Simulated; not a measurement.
# GeF6Cs2TlO, a composed functional: a self-consistent calculation at fixed positions

Program: an electronic-structure code (development build), plane waves with its own PAW datasets. The cell is a crystal's, with a point defect. It was generated, and needn't be a real material.

## Input

Lengths are in Å, energies in eV and positions fractional. Keys for the starting density, mixing and convergence are left out.

```yaml
crystal:
  lattice:
    - [-0.00355, 4.71188, 4.683931]
    - [4.732288, 0.037877, 4.642504]
    - [4.737258, 4.675422, 0.032908]
  atoms:
    - { symbol: Ge, position: [0.994198, 0.012978, 0.985354] }
    - { symbol: F, position: [0.800152, 0.19917, 0.212098] }
    - { symbol: F, position: [0.205523, 0.807352, 0.200077] }
    - { symbol: F, position: [0.19277, 0.780458, 0.808895] }
    - { symbol: F, position: [0.793955, 0.218059, 0.780475] }
    - { symbol: F, position: [0.200989, 0.216525, 0.798255] }
    - { symbol: F, position: [0.800653, 0.783508, 0.199186] }
    - { symbol: Cs, position: [0.238861, 0.25072, 0.259497] }
    - { symbol: Cs, position: [0.759035, 0.757485, 0.749987] }
    - { symbol: Tl, position: [0.486991, 0.5089, 0.508995] }
    - { symbol: O, position: [0.651951, 0.75351, 0.216112] }
kpoints:
  mp_grid: { grid: [4, 4, 4], shift: [0.0, 0.5, 0.5] }
magnetization:
  spin_polarized: false
scf:
  occupations: { method: gaussian, width: 0.0228 }
  lower_state_search: "off"
hamiltonian:
  pseudopotentials: { kind: paw }
  xc: { exchange: { rpw86: 0.45, b88: 0.55 }, correlation: lyp }
basis:
  ecutwfc: 420
```

## Result

- Free energy: -32656.7134 eV per cell, -2968.7921 eV per atom (its zero depends on the PAW datasets)
- Energy extrapolated to zero smearing: -32656.7131 eV per cell
- Valence electrons: 93
- k-points at the start of the run: 32
- Spin: not polarised

Electrons near each atom are the smooth valence density's integral over a sphere (radii in Å: Ge 1.40, F 0.96, Cs 1.40, Tl 1.40, O 0.95). The spheres may overlap, only waves up to 11 Å⁻¹ are summed, and the values aren't ionic charges.

| Atom | Electrons |
|---|---|
| Ge 1 | 13.75 |
| F 2 | 6.69 |
| F 3 | 6.69 |
| F 4 | 6.70 |
| F 5 | 6.70 |
| F 6 | 6.70 |
| F 7 | 7.87 |
| Cs 8 | 6.67 |
| Cs 9 | 6.68 |
| Tl 10 | 11.41 |
| O 11 | 7.16 |

Long-wave Fourier components of the smooth valence density, as its integral over the cell times exp(-iG·r), in electrons:

| h k l | d, Å | Re | Im |
|---|---|---|---|
| 1 0 0 | 5.442 | 11.1 | 3.81 |
| 1 1 1 | 5.437 | 5.72 | 4.29 |
| 0 0 1 | 5.385 | 13.6 | -3.41 |
| 0 1 0 | 5.377 | 11.6 | 4.71 |
| 0 1 1 | 4.737 | 29.9 | 0.49 |
| 1 0 1 | 4.674 | 28.0 | 4.63 |
| 1 1 0 | 4.646 | 20.6 | -2.92 |
| 1 1 2 | 3.328 | 18.2 | 4.21 |
| 1 -1 0 | 3.326 | 20.3 | 4.80 |
| 2 1 1 | 3.322 | 16.1 | -3.12 |
| 1 0 -1 | 3.320 | 13.5 | -2.52 |
| 1 2 1 | 3.314 | 12.4 | -6.89 |
| 0 1 -1 | 3.269 | 11.6 | 2.42 |
| 1 -1 -1 | 2.853 | -0.32 | 2.36 |

This state isn't known to be the ground state.
